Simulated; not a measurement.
# I2Cu6, a composed functional: a self-consistent calculation at fixed positions

Program: an electronic-structure code (development build), plane waves with its own PAW datasets. The cell is a slab in vacuum. It was generated, and needn't be a real material.

## Input

Lengths are in Å, energies in eV and positions fractional. Keys for the starting density, mixing and convergence are left out.

```yaml
crystal:
  lattice:
    - [9.485603, 0.0, 0.0]
    - [1.430559, 4.150761, 0.0]
    - [0.0, 0.0, 20.56027551]
  atoms:
    - { symbol: I, position: [0.772936, 0.096671, 0.45384187] }
    - { symbol: I, position: [0.264218, 0.817638, 0.41341859] }
    - { symbol: Cu, position: [0.985937, 0.535474, 0.42272699] }
    - { symbol: Cu, position: [0.07755, 0.967195, 0.52875953] }
    - { symbol: Cu, position: [0.561954, 0.696769, 0.49124921] }
    - { symbol: Cu, position: [0.57828, 0.217099, 0.58658142] }
    - { symbol: Cu, position: [0.846091, 0.546812, 0.56426844] }
    - { symbol: Cu, position: [0.293769, 0.372652, 0.50726665] }
kpoints:
  mp_grid: { grid: [2, 4, 1], shift: [0.5, 0.5, 0.0] }
magnetization:
  spin_polarized: false
scf:
  occupations: { method: fermi_dirac, width: 0.1108 }
  lower_state_search: "off"
hamiltonian:
  pseudopotentials: { kind: paw }
  xc: { exchange: { pbe: 0.68, slater: 0.32 }, correlation: lyp }
efield:
  axis: 3
  dipole_correction: true
  amplitude: -0.129
basis:
  ecutwfc: 420
```

## Result

- Free energy: -54428.0395 eV per cell, -6803.5049 eV per atom (its zero depends on the PAW datasets)
- Energy extrapolated to zero smearing: -54427.9679 eV per cell
- Valence electrons: 148
- k-points at the start of the run: 4
- Spin: not polarised

Electrons near each atom are the smooth valence density's integral over a sphere (radii in Å: I 1.40, Cu 1.40). The spheres may overlap, only waves up to 11 Å⁻¹ are summed, and the values aren't ionic charges.

| Atom | Electrons |
|---|---|
| I 1 | 15.04 |
| I 2 | 15.01 |
| Cu 3 | 18.02 |
| Cu 4 | 18.03 |
| Cu 5 | 18.03 |
| Cu 6 | 17.96 |
| Cu 7 | 17.96 |
| Cu 8 | 18.06 |

Long-wave Fourier components of the smooth valence density, as its integral over the cell times exp(-iG·r), in electrons:

| h k l | d, Å | Re | Im |
|---|---|---|---|
| 0 0 1 | 20.560 | -137 | -1.82 |
| 0 0 2 | 10.280 | 107 | 2.34 |
| 1 0 0 | 8.968 | 7.61 | 5.97 |
| 1 0 1 | 8.220 | -17.3 | -14.0 |
| 1 0 -1 | 8.220 | 3.64 | 3.93 |
| 0 0 3 | 6.853 | -66.8 | -0.95 |
| 1 0 2 | 6.758 | 21.0 | 16.6 |
| 1 0 -2 | 6.758 | -12.1 | -12.0 |
| 1 0 3 | 5.445 | -16.2 | -11.3 |
| 1 0 -3 | 5.445 | 15.4 | 15.9 |
| 0 0 4 | 5.140 | 27.4 | -1.93 |
| 2 0 0 | 4.484 | 1.25 | -6.08 |
| 1 0 4 | 4.460 | 3.19 | -1.71 |
| 1 0 -4 | 4.460 | -13.3 | -15.1 |

This state isn't known to be the ground state.
